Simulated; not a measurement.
# C2H4Cl2Ir2, PBE: a self-consistent calculation at fixed positions

Program: an electronic-structure code (development build), plane waves with its own PAW datasets. The cell is a known structure type with other elements put in, then strained and with its atoms displaced. It was generated, and needn't be a real material.

## Input

Lengths are in Å, energies in eV and positions fractional. Keys for the starting density, mixing and convergence are left out.

```yaml
crystal:
  lattice:
    - [7.097241, -0.015596, 0.234718]
    - [-0.009558, 4.44926, -0.059251]
    - [-1.479509, -0.064516, 4.870842]
  atoms:
    - { symbol: C, position: [0.192576, 0.848582, 0.349908] }
    - { symbol: C, position: [0.802657, 0.35486, 0.663695] }
    - { symbol: H, position: [0.154173, 0.618203, 0.290609] }
    - { symbol: H, position: [0.841484, 0.103453, 0.713411] }
    - { symbol: H, position: [0.257303, 0.901465, 0.569987] }
    - { symbol: H, position: [0.739222, 0.38155, 0.426506] }
    - { symbol: Cl, position: [0.37611, 0.988706, 0.181815] }
    - { symbol: Cl, position: [0.633, 0.501947, 0.820025] }
    - { symbol: Ir, position: [0.008162, 0.041849, 0.256759] }
    - { symbol: Ir, position: [0.991669, 0.558668, 0.741005] }
kpoints:
  mp_grid: { grid: [3, 4, 4], shift: [0.0, 0.0, 0.5] }
magnetization:
  spin_polarized: false
scf:
  occupations: { method: fermi_dirac }
  lower_state_search: "off"
hamiltonian:
  pseudopotentials: { kind: paw }
  xc: pbe
basis:
  ecutwfc: 420
```

## Result

- Free energy: -26581.5844 eV per cell, -2658.1584 eV per atom (its zero depends on the PAW datasets)
- Energy extrapolated to zero smearing: -26581.4851 eV per cell
- Valence electrons: 60
- k-points at the start of the run: 24
- Spin: not polarised

Electrons near each atom are the smooth valence density's integral over a sphere (radii in Å: C 1.06, H 0.66, Cl 1.28, Ir 1.40). The spheres may overlap, only waves up to 11 Å⁻¹ are summed, and the values aren't ionic charges.

| Atom | Electrons |
|---|---|
| C 1 | 5.36 |
| C 2 | 5.20 |
| H 3 | 0.87 |
| H 4 | 0.76 |
| H 5 | 0.83 |
| H 6 | 0.75 |
| Cl 7 | 6.30 |
| Cl 8 | 6.41 |
| Ir 9 | 16.51 |
| Ir 10 | 16.44 |

Long-wave Fourier components of the smooth valence density, as its integral over the cell times exp(-iG·r), in electrons:

| h k l | d, Å | Re | Im |
|---|---|---|---|
| 1 0 0 | 6.859 | 25.1 | 0.28 |
| 0 0 1 | 4.916 | -2.33 | 0.06 |
| 1 0 -1 | 4.599 | 8.08 | 0.12 |
| 0 1 0 | 4.448 | 0.45 | 1.81 |
| 1 -1 0 | 3.752 | -5.27 | -12.0 |
| 1 1 0 | 3.712 | 5.69 | -9.76 |
| 1 0 1 | 3.580 | -16.5 | 0.42 |
| 2 0 0 | 3.429 | 16.1 | -0.09 |
| 0 1 -1 | 3.343 | 2.47 | 28.9 |
| 0 1 1 | 3.255 | -2.48 | -28.4 |
| 2 0 -1 | 3.233 | 1.49 | 0.78 |
| 1 1 -1 | 3.225 | 1.86 | 15.6 |
| 1 -1 -1 | 3.170 | -2.17 | 15.4 |
| 1 -1 1 | 2.825 | 7.23 | -13.6 |

This state isn't known to be the ground state.
